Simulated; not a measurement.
# Cs2Cu2Nb2S6, a composed functional: a self-consistent calculation at fixed positions

Program: an electronic-structure code (development build), plane waves with its own PAW datasets. The cell is a known structure type with other elements put in, then strained and with its atoms displaced. It was generated, and needn't be a real material.

## Input

Lengths are in Å, energies in eV and positions fractional. Keys for the starting density, mixing and convergence are left out.

```yaml
crystal:
  lattice:
    - [3.880525, -0.014406, -0.011142]
    - [1.967811, -7.429074, -0.039728]
    - [0.028675, -0.04597, -10.33773]
  atoms:
    - { symbol: Cs, position: [0.726551, 0.517464, 0.745975] }
    - { symbol: Cs, position: [0.257696, 0.475509, 0.259893] }
    - { symbol: Cu, position: [0.461124, 0.079781, 0.744461] }
    - { symbol: Cu, position: [0.51604, 0.930532, 0.24919] }
    - { symbol: Nb, position: [0.989172, 0.003856, 0.005894] }
    - { symbol: Nb, position: [0.00706, 0.997318, 0.497658] }
    - { symbol: S, position: [0.038691, 0.893528, 0.758264] }
    - { symbol: S, position: [0.954824, 0.103584, 0.247782] }
    - { symbol: S, position: [0.378574, 0.223059, 0.943827] }
    - { symbol: S, position: [0.59604, 0.771362, 0.438949] }
    - { symbol: S, position: [0.606016, 0.77491, 0.053342] }
    - { symbol: S, position: [0.393851, 0.231898, 0.554928] }
kpoints:
  mp_grid: { grid: [5, 3, 2], shift: [0.0, 0.5, 0.0] }
magnetization:
  spin_polarized: false
scf:
  occupations: { method: fermi_dirac, width: 0.0211 }
  lower_state_search: "off"
hamiltonian:
  pseudopotentials: { kind: paw }
  xc: { exchange: { rpw86: 0.37, rpbe: 0.63 }, correlation: pbe }
basis:
  ecutwfc: 420
```

## Result

- Free energy: -39281.9360 eV per cell, -3273.4947 eV per atom (its zero depends on the PAW datasets)
- Energy extrapolated to zero smearing: -39281.9311 eV per cell
- Valence electrons: 118
- k-points at the start of the run: 16
- Spin: not polarised

Electrons near each atom are the smooth valence density's integral over a sphere (radii in Å: Cs 1.40, Cu 1.40, Nb 1.40, S 1.32). The spheres may overlap, only waves up to 11 Å⁻¹ are summed, and the values aren't ionic charges.

| Atom | Electrons |
|---|---|
| Cs 1 | 6.73 |
| Cs 2 | 6.70 |
| Cu 3 | 18.72 |
| Cu 4 | 18.79 |
| Nb 5 | 11.00 |
| Nb 6 | 10.96 |
| S 7 | 5.37 |
| S 8 | 5.45 |
| S 9 | 5.36 |
| S 10 | 5.36 |
| S 11 | 5.34 |
| S 12 | 5.35 |

Long-wave Fourier components of the smooth valence density, as its integral over the cell times exp(-iG·r), in electrons:

| h k l | d, Å | Re | Im |
|---|---|---|---|
| 0 0 1 | 10.337 | -0.80 | -0.72 |
| 0 1 0 | 7.421 | 51.9 | -1.36 |
| 0 1 1 | 6.055 | 15.6 | -1.01 |
| 0 1 -1 | 6.003 | -14.2 | 1.38 |
| 0 0 2 | 5.169 | -21.3 | -0.64 |
| 0 1 2 | 4.259 | -7.07 | -0.65 |
| 0 1 -2 | 4.224 | -5.20 | 2.43 |
| 1 1 0 | 3.761 | -18.0 | -1.29 |
| 1 0 0 | 3.748 | -19.8 | -2.41 |
| 0 2 0 | 3.711 | 30.9 | -0.86 |
| 1 1 1 | 3.543 | -6.80 | -0.25 |
| 1 0 1 | 3.527 | 3.04 | 0.91 |
| 1 1 -1 | 3.526 | 7.04 | 0.44 |
| 1 0 -1 | 3.520 | -1.16 | 1.31 |

This state isn't known to be the ground state.
